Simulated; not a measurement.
# ZnP, r2SCAN: a self-consistent calculation at fixed positions

Program: an electronic-structure code (development build), plane waves with its own PAW datasets. The cell is a known structure type with other elements put in, at an estimated volume. It was generated, and needn't be a real material.

## Input

Lengths are in Å, energies in eV and positions fractional. Keys for the starting density, mixing and convergence are left out.

```yaml
crystal:
  lattice:
    - [3.175306, 0.0, 0.0]
    - [0.0, 3.175306, 0.0]
    - [0.0, 0.0, 3.175306]
  atoms:
    - { symbol: Zn, position: [0.5, 0.5, 0.5] }
    - { symbol: P, position: [0.0, 0.0, 0.0] }
kpoints:
  mp_grid: { grid: [6, 6, 6], shift: [0.0, 0.0, 0.0] }
magnetization:
  spin_polarized: false
scf:
  occupations: { method: fermi_dirac }
  lower_state_search: "off"
hamiltonian:
  pseudopotentials: { kind: paw }
  xc: r2scan
basis:
  ecutwfc: 500
```

## Result

- Free energy: -4083.8402 eV per cell, -2041.9201 eV per atom (its zero depends on the PAW datasets)
- Energy extrapolated to zero smearing: -4083.8198 eV per cell
- Valence electrons: 17
- k-points at the start of the run: 20
- Spin: not polarised

Electrons near each atom are the smooth valence density's integral over a sphere (radii in Å: Zn 1.40, P 1.39). The spheres may overlap, only waves up to 11 Å⁻¹ are summed, and the values aren't ionic charges.

| Atom | Electrons |
|---|---|
| Zn 1 | 11.18 |
| P 2 | 4.27 |

Long-wave Fourier components of the smooth valence density, as its integral over the cell times exp(-iG·r), in electrons:

| h k l | d, Å | Re | Im |
|---|---|---|---|
| 0 0 1 | 3.175 | -6.71 | 0.00 |
| 0 1 0 | 3.175 | -6.71 | 0.00 |
| 1 0 0 | 3.175 | -6.71 | 0.00 |
| 0 1 1 | 2.245 | 7.62 | 0.00 |
| 0 1 -1 | 2.245 | 7.62 | 0.00 |
| 1 0 1 | 2.245 | 7.62 | 0.00 |
| 1 0 -1 | 2.245 | 7.62 | 0.00 |
| 1 1 0 | 2.245 | 7.62 | 0.00 |
| 1 -1 0 | 2.245 | 7.62 | 0.00 |
| 1 1 1 | 1.833 | -5.89 | 0.00 |
| 1 1 -1 | 1.833 | -5.89 | 0.00 |
| 1 -1 1 | 1.833 | -5.89 | 0.00 |
| 1 -1 -1 | 1.833 | -5.89 | 0.00 |
| 0 0 2 | 1.588 | 5.06 | 0.00 |

This state isn't known to be the ground state.
